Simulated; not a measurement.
# Pr5As5, r2SCAN: a self-consistent calculation at fixed positions

Program: an electronic-structure code (development build), plane waves with its own PAW datasets. The cell is a slab in vacuum. It was generated, and needn't be a real material.

## Input

Lengths are in Å, energies in eV and positions fractional. Keys for the starting density, mixing and convergence are left out.

```yaml
crystal:
  lattice:
    - [4.308453, 0.0, 0.0]
    - [-1.994105, -3.675558, 0.0]
    - [0.0, 0.0, 32.801251]
  atoms:
    - { symbol: Pr, position: [0.725264, 0.238764, 0.085325] }
    - { symbol: Pr, position: [0.444822, 0.593708, 0.191268] }
    - { symbol: Pr, position: [0.080295, 0.901039, 0.298187] }
    - { symbol: Pr, position: [0.74307, 0.252296, 0.408914] }
    - { symbol: Pr, position: [0.381565, 0.529361, 0.519212] }
    - { symbol: As, position: [0.416906, 0.559005, 0.02509] }
    - { symbol: As, position: [0.03505, 0.858432, 0.138848] }
    - { symbol: As, position: [0.789607, 0.253401, 0.245583] }
    - { symbol: As, position: [0.396984, 0.591025, 0.353484] }
    - { symbol: As, position: [0.100609, 0.849186, 0.458732] }
kpoints:
  mp_grid: { grid: [5, 5, 1], shift: [0.0, 0.0, 0.0] }
magnetization:
  spin_polarized: false
scf:
  occupations: { method: fermi_dirac, width: 0.0192 }
  lower_state_search: standard
hamiltonian:
  pseudopotentials: { kind: paw }
  xc: r2scan
basis:
  ecutwfc: 500
```

## Result

- Free energy: -59070.3479 eV per cell, -5907.0348 eV per atom (its zero depends on the PAW datasets)
- Energy extrapolated to zero smearing: -59070.3166 eV per cell
- Valence electrons: 140
- k-points at the start of the run: 13
- Spin: not polarised

Electrons near each atom are the smooth valence density's integral over a sphere (radii in Å: Pr 1.40, As 1.40). The spheres may overlap, only waves up to 11 Å⁻¹ are summed, and the values aren't ionic charges.

| Atom | Electrons |
|---|---|
| Pr 1 | 10.29 |
| Pr 2 | 10.35 |
| Pr 3 | 10.34 |
| Pr 4 | 10.36 |
| Pr 5 | 10.31 |
| As 6 | 13.75 |
| As 7 | 14.25 |
| As 8 | 14.23 |
| As 9 | 14.18 |
| As 10 | 14.21 |

Long-wave Fourier components of the smooth valence density, as its integral over the cell times exp(-iG·r), in electrons:

| h k l | d, Å | Re | Im |
|---|---|---|---|
| 0 0 1 | 32.801 | -10.4 | -80.8 |
| 0 0 2 | 16.401 | 9.41 | -2.17 |
| 0 0 3 | 10.934 | -8.89 | -21.9 |
| 0 0 4 | 8.200 | 8.81 | -2.45 |
| 0 0 5 | 6.560 | -3.80 | -9.39 |
| 0 0 6 | 5.467 | 7.64 | -4.04 |
| 0 0 7 | 4.686 | 1.55 | -4.63 |
| 0 0 8 | 4.100 | 11.0 | -6.13 |
| 1 0 0 | 3.787 | -2.87 | -7.23 |
| 1 0 1 | 3.762 | -2.15 | 4.35 |
| 1 0 -1 | 3.762 | -9.30 | 13.5 |
| 1 0 2 | 3.690 | -4.16 | -16.2 |
| 1 0 -2 | 3.690 | -14.9 | -11.4 |
| 0 1 0 | 3.676 | -13.2 | 12.3 |

This state isn't known to be the ground state.
